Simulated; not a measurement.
# LaNi9Mg2, r2SCAN: a self-consistent calculation at fixed positions

Program: an electronic-structure code (development build), plane waves with its own PAW datasets. The cell is strained, with displaced atoms. It was generated, and needn't be a real material.

## Input

Lengths are in Å, energies in eV and positions fractional. Keys for the starting density, mixing and convergence are left out.

```yaml
crystal:
  lattice:
    - [4.928289, -0.049557, 0.158419]
    - [-2.507062, 4.392558, -0.032487]
    - [0.284649, -2.824656, 8.066961]
  atoms:
    - { symbol: La, position: [0.01581, 0.034749, 0.989546] }
    - { symbol: Ni, position: [0.465491, 0.985153, 0.491635] }
    - { symbol: Ni, position: [0.680913, 0.344814, 0.000788] }
    - { symbol: Ni, position: [0.313675, 0.659478, 0.015185] }
    - { symbol: Ni, position: [0.605712, 0.633508, 0.22562] }
    - { symbol: Ni, position: [0.589753, 0.16677, 0.271933] }
    - { symbol: Ni, position: [0.098843, 0.649228, 0.251061] }
    - { symbol: Ni, position: [0.381106, 0.341395, 0.740981] }
    - { symbol: Ni, position: [0.923958, 0.362762, 0.773725] }
    - { symbol: Ni, position: [0.432191, 0.873889, 0.786539] }
    - { symbol: Mg, position: [0.156153, 0.243774, 0.410022] }
    - { symbol: Mg, position: [0.901203, 0.784268, 0.587658] }
kpoints:
  mp_grid: { grid: [4, 4, 3], shift: [0.5, 0.0, 0.0] }
magnetization:
  spin_polarized: false
scf:
  occupations: { method: fermi_dirac }
  lower_state_search: "off"
hamiltonian:
  pseudopotentials: { kind: paw }
  xc: r2scan
basis:
  ecutwfc: 500
```

## Result

- Free energy: -62725.1283 eV per cell, -5227.0940 eV per atom (its zero depends on the PAW datasets)
- Energy extrapolated to zero smearing: -62724.8879 eV per cell
- Valence electrons: 193
- k-points at the start of the run: 24
- Spin: not polarised

Electrons near each atom are the smooth valence density's integral over a sphere (radii in Å: La 1.40, Ni 1.38, Mg 1.40). The spheres may overlap, only waves up to 11 Å⁻¹ are summed, and the values aren't ionic charges.

| Atom | Electrons |
|---|---|
| La 1 | 8.40 |
| Ni 2 | 17.66 |
| Ni 3 | 18.09 |
| Ni 4 | 17.96 |
| Ni 5 | 17.85 |
| Ni 6 | 17.79 |
| Ni 7 | 17.90 |
| Ni 8 | 17.74 |
| Ni 9 | 17.85 |
| Ni 10 | 17.80 |
| Mg 11 | 8.96 |
| Mg 12 | 8.96 |

Long-wave Fourier components of the smooth valence density, as its integral over the cell times exp(-iG·r), in electrons:

| h k l | d, Å | Re | Im |
|---|---|---|---|
| 0 0 1 | 8.084 | 16.3 | -2.44 |
| 0 1 -1 | 4.280 | -46.6 | -2.72 |
| 1 0 0 | 4.233 | -34.8 | -7.28 |
| 1 -1 0 | 4.225 | -40.0 | -4.69 |
| 0 1 0 | 4.138 | -12.8 | -3.05 |
| 1 -1 1 | 4.133 | -18.6 | 8.39 |
| 0 0 2 | 4.042 | -29.6 | 8.79 |
| 1 0 -1 | 3.929 | -12.2 | 1.05 |
| 1 0 1 | 3.593 | 8.53 | 8.24 |
| 0 1 -2 | 3.506 | 3.53 | -6.15 |
| 1 -1 -1 | 3.448 | 1.54 | 5.08 |
| 1 -1 2 | 3.303 | -3.75 | -17.9 |
| 0 1 1 | 3.282 | -11.9 | 7.17 |
| 1 0 -2 | 3.096 | -3.48 | -0.83 |

This state isn't known to be the ground state.
